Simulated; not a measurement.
# Ru4O8Zn2, PBE: a self-consistent calculation at fixed positions

Program: an electronic-structure code (development build), plane waves with its own PAW datasets. The cell is a known structure type with other elements put in, then strained and with its atoms displaced. It was generated, and needn't be a real material.

## Input

Lengths are in Å, energies in eV and positions fractional. Keys for the starting density, mixing and convergence are left out.

```yaml
crystal:
  lattice:
    - [0.028688, 4.287688, 4.320855]
    - [4.335028, -0.043062, 4.392605]
    - [4.257142, 4.281553, 0.034823]
  atoms:
    - { symbol: Ru, position: [0.630435, 0.641978, 0.619886] }
    - { symbol: Ru, position: [0.135097, 0.616954, 0.621462] }
    - { symbol: Ru, position: [0.637745, 0.622453, 0.147237] }
    - { symbol: Ru, position: [0.65085, 0.113503, 0.607633] }
    - { symbol: O, position: [0.347542, 0.385714, 0.377807] }
    - { symbol: O, position: [0.396698, 0.88493, 0.885772] }
    - { symbol: O, position: [0.375474, 0.391801, 0.853307] }
    - { symbol: O, position: [0.839048, 0.400886, 0.87384] }
    - { symbol: O, position: [0.865164, 0.366512, 0.387196] }
    - { symbol: O, position: [0.876675, 0.861167, 0.872556] }
    - { symbol: O, position: [0.389254, 0.845104, 0.35185] }
    - { symbol: O, position: [0.852709, 0.890735, 0.393086] }
    - { symbol: Zn, position: [0.992301, 0.995075, 0.021008] }
    - { symbol: Zn, position: [0.242476, 0.257711, 0.24174] }
kpoints:
  mp_grid: { grid: [4, 4, 4], shift: [0.0, 0.5, 0.0] }
magnetization:
  spin_polarized: false
scf:
  occupations: { method: fermi_dirac }
  lower_state_search: "off"
hamiltonian:
  pseudopotentials: { kind: paw }
  xc: pbe
basis:
  ecutwfc: 420
```

## Result

- Free energy: -34682.9627 eV per cell, -2477.3545 eV per atom (its zero depends on the PAW datasets)
- Energy extrapolated to zero smearing: -34682.7123 eV per cell
- Valence electrons: 136
- k-points at the start of the run: 32
- Spin: not polarised

Electrons near each atom are the smooth valence density's integral over a sphere (radii in Å: Ru 1.40, O 0.95, Zn 1.40). The spheres may overlap, only waves up to 11 Å⁻¹ are summed, and the values aren't ionic charges.

| Atom | Electrons |
|---|---|
| Ru 1 | 15.24 |
| Ru 2 | 15.27 |
| Ru 3 | 15.56 |
| Ru 4 | 15.43 |
| O 5 | 5.66 |
| O 6 | 5.64 |
| O 7 | 5.67 |
| O 8 | 5.66 |
| O 9 | 5.73 |
| O 10 | 5.66 |
| O 11 | 5.74 |
| O 12 | 5.80 |
| Zn 13 | 11.85 |
| Zn 14 | 12.13 |

Long-wave Fourier components of the smooth valence density, as its integral over the cell times exp(-iG·r), in electrons:

| h k l | d, Å | Re | Im |
|---|---|---|---|
| 0 1 0 | 5.050 | -9.21 | 11.0 |
| 1 1 1 | 4.983 | -11.3 | -10.1 |
| 1 0 0 | 4.939 | -7.42 | 12.1 |
| 0 0 1 | 4.929 | -11.0 | 4.72 |
| 1 1 0 | 4.338 | -1.46 | 1.03 |
| 1 0 1 | 4.306 | -0.14 | -2.13 |
| 0 1 1 | 4.281 | -0.10 | -0.83 |
| 1 2 1 | 3.085 | 17.2 | -4.78 |
| 0 1 -1 | 3.069 | 17.0 | 0.56 |
| 1 -1 0 | 3.053 | 17.4 | 6.06 |
| 2 1 1 | 3.043 | 16.7 | 0.78 |
| 1 1 2 | 3.019 | 16.7 | 4.55 |
| 1 0 -1 | 3.010 | 16.2 | -1.68 |
| 1 2 0 | 2.638 | 20.9 | 17.6 |

This state isn't known to be the ground state.
